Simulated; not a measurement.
# In2EuIr3, a composed functional: a self-consistent calculation at fixed positions

Program: an electronic-structure code (development build), plane waves with its own PAW datasets. The cell is a known structure type with other elements put in, at an estimated volume. It was generated, and needn't be a real material.

## Input

Lengths are in Å, energies in eV and positions fractional. Keys for the starting density, mixing and convergence are left out.

```yaml
crystal:
  lattice:
    - [6.30263633, 0.0, 0.0]
    - [-3.15131816, 5.45824432, 0.0]
    - [0.0, 0.0, 3.27003385]
  atoms:
    - { symbol: In, position: [0.3333, 0.6667, 0.0], spin: 0.0 }
    - { symbol: In, position: [0.6666, 0.3333, 0.0], spin: 0.0 }
    - { symbol: Eu, position: [0.0, 0.0, 0.0], spin: 7.0 }
    - { symbol: Ir, position: [0.5, 0.0, 0.5], spin: 1.0 }
    - { symbol: Ir, position: [0.5, 0.5, 0.5], spin: 1.0 }
    - { symbol: Ir, position: [0.0, 0.5, 0.5], spin: 1.0 }
kpoints:
  mp_grid: { grid: [2, 2, 3], shift: [0, 0, 0] }
magnetization:
  spin_polarized: true
scf:
  occupations: { method: gaussian, width: 0.1883 }
hamiltonian:
  pseudopotentials: { kind: paw }
  xc:
    exchange: pbe
    correlation: pbe
    exx: { coeff: 0.175, omega: 0.299 }
basis:
  ecutwfc: 420
```

## Result

The hybrid ran on the mesh above. Its free energy and density were then corrected to a 4×4×6 mesh, by adding the change that a PBE run showed between the two meshes.

- Free energy: -55775.2632 eV per cell, -9295.8772 eV per atom (its zero depends on the PAW datasets)
- Valence electrons: 94
- k-points at the start of the run: 6
- Spin: collinear
- Total spin moment of the cell: about 6.9 μB

Electrons near each atom are the smooth valence density's integral over a sphere (radii in Å: In 1.40, Eu 1.40, Ir 1.40). The spheres may overlap, only waves up to 11 Å⁻¹ are summed, and the values aren't ionic charges. The spin moments are the program's own, from other spheres that don't overlap.

| Atom | Electrons | Spin moment, μB |
|---|---|---|
| In 1 | 12.50 | 0.00 |
| In 2 | 12.50 | 0.00 |
| Eu 3 | 14.79 | 6.98 |
| Ir 4 | 16.27 | -0.03 |
| Ir 5 | 16.27 | -0.03 |
| Ir 6 | 16.27 | -0.03 |

Long-wave Fourier components of the smooth valence density, as its integral over the cell times exp(-iG·r), in electrons:

| h k l | d, Å | Re | Im |
|---|---|---|---|
| 0 1 0 | 5.458 | -11.3 | 0.00 |
| 1 0 0 | 5.458 | -11.3 | 0.00 |
| 1 -1 0 | 5.458 | -11.3 | 0.00 |
| 0 0 1 | 3.270 | -5.72 | 0.00 |
| 1 1 0 | 3.151 | 15.3 | 0.01 |
| 1 -2 0 | 3.151 | 15.3 | 0.01 |
| 2 -1 0 | 3.151 | 15.3 | 0.01 |
| 0 1 1 | 2.805 | 11.4 | 0.00 |
| 0 1 -1 | 2.805 | 11.4 | 0.00 |
| 1 0 1 | 2.805 | 11.4 | 0.00 |
| 1 0 -1 | 2.805 | 11.4 | 0.00 |
| 1 -1 1 | 2.805 | 11.4 | 0.00 |
| 1 -1 -1 | 2.805 | 11.4 | 0.00 |
| 0 2 0 | 2.729 | 29.0 | 0.00 |

This state isn't known to be the ground state.
